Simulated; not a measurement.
# C2NAlPH7, r2SCAN: a self-consistent calculation at fixed positions

Program: an electronic-structure code (development build), plane waves with its own PAW datasets. The system is an isolated atom, molecule or cluster in a periodic box.

## Input

Lengths are in Å, energies in eV and positions fractional. Keys for the starting density, mixing and convergence are left out.

```yaml
crystal:
  lattice:
    - [16.485576, 0.0, 0.0]
    - [0.0, 12.860332, 0.0]
    - [0.0, 0.0, 11.925254]
  atoms:
    - { symbol: C, position: [0.666851997, 0.552797258, 0.442262013] }
    - { symbol: "N", position: [0.605670295, 0.579705171, 0.520789558] }
    - { symbol: C, position: [0.51843153, 0.566114205, 0.472021433] }
    - { symbol: Al, position: [0.449077156, 0.504075311, 0.543214971] }
    - { symbol: P, position: [0.344911276, 0.428420846, 0.625145307] }
    - { symbol: H, position: [0.660411781, 0.471667318, 0.413781558] }
    - { symbol: H, position: [0.65705307, 0.604886238, 0.374854693] }
    - { symbol: H, position: [0.728839469, 0.572500015, 0.481232685] }
    - { symbol: H, position: [0.602931447, 0.652401084, 0.536734706] }
    - { symbol: H, position: [0.518658348, 0.577818583, 0.387290214] }
    - { symbol: H, position: [0.335800634, 0.347598916, 0.584609364] }
    - { symbol: H, position: [0.271160531, 0.472365444, 0.587594908] }
kpoints:
  mp_grid: { grid: [1, 1, 1], shift: [0.0, 0.0, 0.0] }
magnetization:
  spin_polarized: false
scf:
  occupations: { method: fermi_dirac }
  lower_state_search: "off"
hamiltonian:
  pseudopotentials: { kind: paw }
  xc: r2scan
basis:
  ecutwfc: 500
```

## Result

- Free energy: -2293.9424 eV per cell, -191.1619 eV per atom (its zero depends on the PAW datasets)
- Energy extrapolated to zero smearing: -2293.9424 eV per cell
- Valence electrons: 28
- k-points at the start of the run: 1
- Spin: not polarised

Electrons near each atom are the smooth valence density's integral over a sphere (radii in Å: C 1.06, N 1.02, Al 1.40, P 1.39, H 0.66). The spheres may overlap, only waves up to 11 Å⁻¹ are summed, and the values aren't ionic charges.

| Atom | Electrons |
|---|---|
| C 1 | 4.75 |
| N 2 | 5.51 |
| C 3 | 4.35 |
| Al 4 | 2.80 |
| P 5 | 5.25 |
| H 6 | 0.87 |
| H 7 | 0.94 |
| H 8 | 0.81 |
| H 9 | 1.10 |
| H 10 | 0.96 |
| H 11 | 0.98 |
| H 12 | 0.73 |

Long-wave Fourier components of the smooth valence density, as its integral over the cell times exp(-iG·r), in electrons:

| h k l | d, Å | Re | Im |
|---|---|---|---|
| 1 0 0 | 16.486 | -18.8 | 3.61 |
| 0 1 0 | 12.860 | -24.1 | 4.36 |
| 0 0 1 | 11.925 | -23.9 | 1.89 |
| 1 1 0 | 10.140 | 9.73 | -7.23 |
| 1 -1 0 | 10.140 | 22.6 | 0.57 |
| 1 0 1 | 9.662 | 22.0 | -5.24 |
| 1 0 -1 | 9.662 | 10.7 | -3.68 |
| 0 1 1 | 8.744 | 23.4 | -6.02 |
| 0 1 -1 | 8.744 | 17.9 | -3.22 |
| 2 0 0 | 8.243 | 1.38 | -5.28 |
| 1 1 1 | 7.725 | -15.1 | 7.42 |
| 1 1 -1 | 7.725 | -2.35 | 8.48 |
| 1 -1 1 | 7.725 | -22.8 | 1.70 |
| 1 -1 -1 | 7.725 | -16.0 | -1.49 |

This state isn't known to be the ground state.
